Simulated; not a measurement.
# F6AsK, r2SCAN: a self-consistent calculation at fixed positions

Program: an electronic-structure code (development build), plane waves with its own PAW datasets. The cell is a crystal's, with a point defect. It was generated, and needn't be a real material.

## Input

Lengths are in Å, energies in eV and positions fractional. Keys for the starting density, mixing and convergence are left out.

```yaml
crystal:
  lattice:
    - [3.796992, 2.083014, 2.588775]
    - [-3.699908, 2.05583, 2.464718]
    - [0.025, -4.263544, 2.636486]
  atoms:
    - { symbol: F, position: [0.265821, 0.247473, 0.922117] }
    - { symbol: F, position: [0.939434, 0.285148, 0.295963] }
    - { symbol: F, position: [0.266263, 0.918914, 0.250066] }
    - { symbol: F, position: [0.059765, 0.722094, 0.748705] }
    - { symbol: F, position: [0.750779, 0.723205, 0.080482] }
    - { symbol: As, position: [0.765721, 0.067609, 0.737139] }
    - { symbol: F, position: [0.98714, 0.978015, 0.999277] }
    - { symbol: K, position: [0.504238, 0.544601, 0.45024] }
kpoints:
  mp_grid: { grid: [4, 4, 4], shift: [0.0, 0.5, 0.5] }
magnetization:
  spin_polarized: false
scf:
  occupations: { method: gaussian, width: 0.022 }
  lower_state_search: "off"
hamiltonian:
  pseudopotentials: { kind: paw }
  xc: r2scan
basis:
  ecutwfc: 500
```

## Result

- Free energy: -11251.1391 eV per cell, -1406.3924 eV per atom (its zero depends on the PAW datasets)
- Energy extrapolated to zero smearing: -11251.1374 eV per cell
- Valence electrons: 66
- k-points at the start of the run: 32
- Spin: not polarised

Electrons near each atom are the smooth valence density's integral over a sphere (radii in Å: F 0.96, As 1.40, K 1.40). The spheres may overlap, only waves up to 11 Å⁻¹ are summed, and the values aren't ionic charges.

| Atom | Electrons |
|---|---|
| F 1 | 6.53 |
| F 2 | 6.54 |
| F 3 | 6.58 |
| F 4 | 6.56 |
| F 5 | 6.56 |
| As 6 | 13.59 |
| F 7 | 6.65 |
| K 8 | 7.85 |

Long-wave Fourier components of the smooth valence density, as the integral over the cell of the density times exp(-iG·r), in electrons:

| h k l | d, Å | Re | Im |
|---|---|---|---|
| 1 0 0 | 4.977 | 11.3 | 6.30 |
| 0 0 1 | 4.969 | 8.00 | 3.59 |
| 0 1 0 | 4.823 | 12.7 | 0.87 |
| 1 -1 0 | 3.747 | 9.71 | 4.72 |
| 1 0 -1 | 3.690 | 15.8 | -4.67 |
| 0 1 -1 | 3.664 | 7.74 | -6.01 |
| 1 0 1 | 3.365 | 2.20 | 2.12 |
| 0 1 1 | 3.288 | 11.1 | 7.73 |
| 1 1 0 | 3.236 | 8.50 | 2.62 |
| 1 -1 1 | 3.013 | 6.70 | -6.07 |
| 1 -1 -1 | 2.971 | 15.6 | -3.46 |
| 1 1 -1 | 2.892 | 15.2 | 1.48 |
| 1 1 1 | 2.561 | -31.1 | 4.12 |
| 2 0 0 | 2.488 | -7.07 | 4.26 |

This state isn't known to be the ground state.
